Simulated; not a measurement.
# Ba2Ni2F8, PBEsol with spin-orbit coupling: a self-consistent calculation at fixed positions

Program: an electronic-structure code (development build), plane waves with its own PAW datasets. The cell is a crystal's, with a point defect. It was generated, and needn't be a real material.

## Input

Lengths are in Å, energies in eV and positions fractional. Keys for the starting density, mixing and convergence are left out.

```yaml
crystal:
  lattice:
    - [4.210567, 0.01923, -0.066543]
    - [2.071781, -7.146604, -0.082839]
    - [0.092921, -0.039729, -5.787334]
  atoms:
    - { symbol: Ba, position: [0.134732, 0.729898, 0.218074] }
    - { symbol: Ba, position: [0.841207, 0.310478, 0.766201] }
    - { symbol: Ni, position: [0.438926, 0.162823, 0.284997] }
    - { symbol: F, position: [0.607928, 0.846942, 0.77097] }
    - { symbol: F, position: [0.279456, 0.399474, 0.45569] }
    - { symbol: F, position: [0.704006, 0.588487, 0.981442] }
    - { symbol: F, position: [0.327498, 0.334597, 0.01437] }
    - { symbol: F, position: [0.682824, 0.647919, 0.514918] }
    - { symbol: F, position: [0.518122, 0.959382, 0.087566] }
    - { symbol: F, position: [0.463886, 0.044947, 0.6245] }
    - { symbol: F, position: [0.919167, 0.159053, 0.295188] }
    - { symbol: Ni, position: [0.084685, 0.847347, 0.774772] }
kpoints:
  mp_grid: { grid: [5, 3, 3], shift: [0.0, 0.5, 0.5] }
magnetization:
  noncollinear: true
  spin_orbit: true
scf:
  occupations: { method: fermi_dirac }
hamiltonian:
  pseudopotentials: { kind: paw_fr }
  xc: pbesol
basis:
  ecutwfc: 420
```

## Result

- Free energy: -29749.9513 eV per cell, -2479.1626 eV per atom (its zero depends on the PAW datasets)
- Energy extrapolated to zero smearing: -29749.7942 eV per cell
- Valence electrons: 112
- k-points at the start of the run: 23
- Spin: spinor wavefunctions, with every site's spin moment under 0.01 μB

Electrons near each atom are the smooth valence density's integral over a sphere (radii in Å: Ba 1.40, Ni 1.38, F 0.96). The spheres may overlap, only waves up to 11 Å⁻¹ are summed, and the values aren't ionic charges.

| Atom | Electrons |
|---|---|
| Ba 1 | 7.37 |
| Ba 2 | 7.40 |
| Ni 3 | 17.76 |
| F 4 | 6.64 |
| F 5 | 6.66 |
| F 6 | 6.69 |
| F 7 | 6.70 |
| F 8 | 6.64 |
| F 9 | 6.68 |
| F 10 | 6.64 |
| F 11 | 6.65 |
| Ni 12 | 17.12 |

Long-wave Fourier components of the smooth valence density, as its integral over the cell times exp(-iG·r), in electrons:

| h k l | d, Å | Re | Im |
|---|---|---|---|
| 0 1 0 | 7.155 | 16.2 | -1.21 |
| 0 0 1 | 5.785 | 1.30 | 0.62 |
| 0 1 1 | 4.530 | -24.9 | 8.20 |
| 0 1 -1 | 4.468 | 24.7 | 5.12 |
| 1 0 0 | 4.048 | -14.2 | -6.46 |
| 1 1 0 | 4.027 | -14.9 | 9.04 |
| 0 2 0 | 3.578 | -13.8 | 2.40 |
| 1 1 1 | 3.360 | 13.1 | 11.2 |
| 1 0 1 | 3.359 | -5.59 | 15.9 |
| 1 0 -1 | 3.276 | 8.68 | -12.8 |
| 1 1 -1 | 3.253 | -6.74 | -14.2 |
| 1 -1 0 | 3.171 | 2.26 | -19.4 |
| 1 2 0 | 3.141 | 5.68 | 19.5 |
| 0 2 1 | 3.062 | -30.5 | 14.5 |

A later search on this cell and these settings reached a state 32 meV per atom lower, so the state above isn't the ground state.
